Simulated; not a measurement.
# Al4H16Na4, r2SCAN: a self-consistent calculation at fixed positions

Program: an electronic-structure code (development build), plane waves with its own PAW datasets. The cell is strained, with displaced atoms. It was generated, and needn't be a real material.

## Input

Lengths are in Å, energies in eV and positions fractional. Keys for the starting density, mixing and convergence are left out.

```yaml
crystal:
  lattice:
    - [-2.337778, 2.528723, 5.515199]
    - [4.614817, 0.139878, -0.090431]
    - [2.617534, 7.988752, -5.570566]
  atoms:
    - { symbol: Al, position: [0.065208, 0.640121, 0.819832] }
    - { symbol: Al, position: [0.574268, 0.679525, 0.313408] }
    - { symbol: Al, position: [0.449237, 0.373129, 0.684905] }
    - { symbol: Al, position: [0.91918, 0.371375, 0.193629] }
    - { symbol: H, position: [0.380261, 0.33, 0.300511] }
    - { symbol: H, position: [0.866024, 0.333793, 0.78206] }
    - { symbol: H, position: [0.20321, 0.43023, 0.611312] }
    - { symbol: H, position: [0.711772, 0.429269, 0.099257] }
    - { symbol: H, position: [0.019435, 0.806308, 0.908897] }
    - { symbol: H, position: [0.478814, 0.732343, 0.42132] }
    - { symbol: H, position: [0.416218, 0.102349, 0.84818] }
    - { symbol: H, position: [0.93461, 0.166594, 0.343572] }
    - { symbol: H, position: [0.121164, 0.744712, 0.203293] }
    - { symbol: H, position: [0.630057, 0.601308, 0.733342] }
    - { symbol: H, position: [0.276661, 0.542826, 0.8877] }
    - { symbol: H, position: [0.809832, 0.546007, 0.379847] }
    - { symbol: H, position: [0.473563, 0.250274, 0.559757] }
    - { symbol: H, position: [0.972356, 0.198128, 0.074732] }
    - { symbol: H, position: [0.067187, 0.814338, 0.676251] }
    - { symbol: H, position: [0.605591, 0.82134, 0.17131] }
    - { symbol: Na, position: [0.325756, 0.116069, 0.050445] }
    - { symbol: Na, position: [0.80606, 0.122671, 0.571135] }
    - { symbol: Na, position: [0.178944, 0.849756, 0.463732] }
    - { symbol: Na, position: [0.70997, 0.864135, 0.909151] }
kpoints:
  mp_grid: { grid: [3, 4, 2], shift: [0.5, 0.0, 0.0] }
magnetization:
  spin_polarized: false
scf:
  occupations: { method: fermi_dirac }
  lower_state_search: "off"
hamiltonian:
  pseudopotentials: { kind: paw }
  xc: r2scan
basis:
  ecutwfc: 500
```

## Result

- Free energy: -8372.7893 eV per cell, -348.8662 eV per atom (its zero depends on the PAW datasets)
- Energy extrapolated to zero smearing: -8372.7893 eV per cell
- Valence electrons: 64
- k-points at the start of the run: 14
- Spin: not polarised

Electrons near each atom are the smooth valence density's integral over a sphere (radii in Å: Al 1.40, H 0.66, Na 1.40). The spheres may overlap, only waves up to 11 Å⁻¹ are summed, and the values aren't ionic charges.

| Atom | Electrons |
|---|---|
| Al 1 | 2.94 |
| Al 2 | 2.69 |
| Al 3 | 2.69 |
| Al 4 | 2.47 |
| H 5 | 0.69 |
| H 6 | 0.74 |
| H 7 | 0.71 |
| H 8 | 0.76 |
| H 9 | 0.77 |
| H 10 | 0.75 |
| H 11 | 0.68 |
| H 12 | 0.74 |
| H 13 | 0.67 |
| H 14 | 0.82 |
| H 15 | 0.75 |
| H 16 | 0.68 |
| H 17 | 0.72 |
| H 18 | 0.66 |
| H 19 | 0.79 |
| H 20 | 0.78 |
| Na 21 | 8.23 |
| Na 22 | 8.20 |
| Na 23 | 8.24 |
| Na 24 | 8.26 |

Long-wave Fourier components of the smooth valence density, as the integral over the cell of the density times exp(-iG·r), in electrons:

| h k l | d, Å | Re | Im |
|---|---|---|---|
| 0 0 1 | 9.507 | -0.58 | 3.65 |
| 1 0 0 | 5.973 | 0.94 | 1.20 |
| 1 0 -1 | 5.481 | 0.25 | -0.21 |
| 0 0 2 | 4.753 | 14.6 | 0.71 |
| 1 0 1 | 4.719 | -14.1 | 1.07 |
| 1 -1 -1 | 4.305 | 15.3 | -2.61 |
| 0 1 1 | 4.198 | 0.35 | 0.78 |
| 0 1 0 | 4.191 | 14.4 | 1.61 |
| 1 -1 0 | 4.085 | -0.25 | -1.72 |
| 1 0 -2 | 4.059 | 2.14 | -4.12 |
| 1 -1 -2 | 3.777 | 0.21 | -7.14 |
| 0 1 2 | 3.565 | -1.10 | -1.31 |
| 0 1 -1 | 3.553 | 1.86 | -2.31 |
| 1 0 2 | 3.453 | -0.93 | -4.69 |

This state isn't known to be the ground state.
